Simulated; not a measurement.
# O2Ba2, a composed functional: a self-consistent calculation at fixed positions

Program: an electronic-structure code (development build), plane waves with its own PAW datasets. The cell matches entry 1527735 of the Crystallography Open Database, at 0.972 times its volume per atom.

## Input

Lengths are in Å, energies in eV and positions fractional. Keys for the starting density, mixing and convergence are left out.

```yaml
crystal:
  lattice:
    - [4.35552399, 0.0, 0.0]
    - [0.0, 4.35552399, 0.0]
    - [0.0, 0.0, 3.16585278]
  atoms:
    - { symbol: O, position: [0.0, 0.0, 0.0] }
    - { symbol: O, position: [0.5, 0.5, 0.0] }
    - { symbol: Ba, position: [0.0, 0.5, 0.4] }
    - { symbol: Ba, position: [0.5, 0.0, 0.6] }
kpoints:
  mp_grid: { grid: [4, 4, 6], shift: [0.0, 0.0, 0.5] }
magnetization:
  spin_polarized: false
scf:
  occupations: { method: methfessel_paxton, width: 0.0587 }
  lower_state_search: "off"
hamiltonian:
  pseudopotentials: { kind: paw }
  xc: { exchange: rpbe, correlation: lyp }
basis:
  ecutwfc: 420
```

## Result

- Free energy: -13050.1736 eV per cell, -3262.5434 eV per atom (its zero depends on the PAW datasets)
- Energy extrapolated to zero smearing: -13050.1736 eV per cell
- Valence electrons: 32
- k-points at the start of the run: 18
- Spin: not polarised

Electrons near each atom are the smooth valence density's integral over a sphere (radii in Å: O 0.95, Ba 1.40). The spheres may overlap, only waves up to 11 Å⁻¹ are summed, and the values aren't ionic charges.

| Atom | Electrons |
|---|---|
| O 1 | 5.73 |
| O 2 | 5.73 |
| Ba 3 | 7.66 |
| Ba 4 | 7.66 |

Long-wave Fourier components of the smooth valence density, as its integral over the cell times exp(-iG·r), in electrons:

| h k l | d, Å | Re | Im |
|---|---|---|---|
| 0 0 1 | 3.166 | 3.35 | 0.00 |
| 1 1 0 | 3.080 | 2.13 | 0.00 |
| 1 -1 0 | 3.080 | 2.13 | 0.00 |
| 0 1 1 | 2.561 | 0.00 | 2.83 |
| 0 1 -1 | 2.561 | 0.00 | -2.83 |
| 1 0 1 | 2.561 | 0.00 | -2.83 |
| 1 0 -1 | 2.561 | 0.00 | 2.83 |
| 1 1 1 | 2.208 | 9.46 | 0.00 |
| 1 1 -1 | 2.208 | 9.46 | 0.00 |
| 1 -1 1 | 2.208 | 9.46 | 0.00 |
| 1 -1 -1 | 2.208 | 9.46 | 0.00 |
| 0 2 0 | 2.178 | 9.74 | 0.00 |
| 2 0 0 | 2.178 | 9.74 | 0.00 |
| 0 2 1 | 1.794 | 4.38 | 0.00 |

This state isn't known to be the ground state.
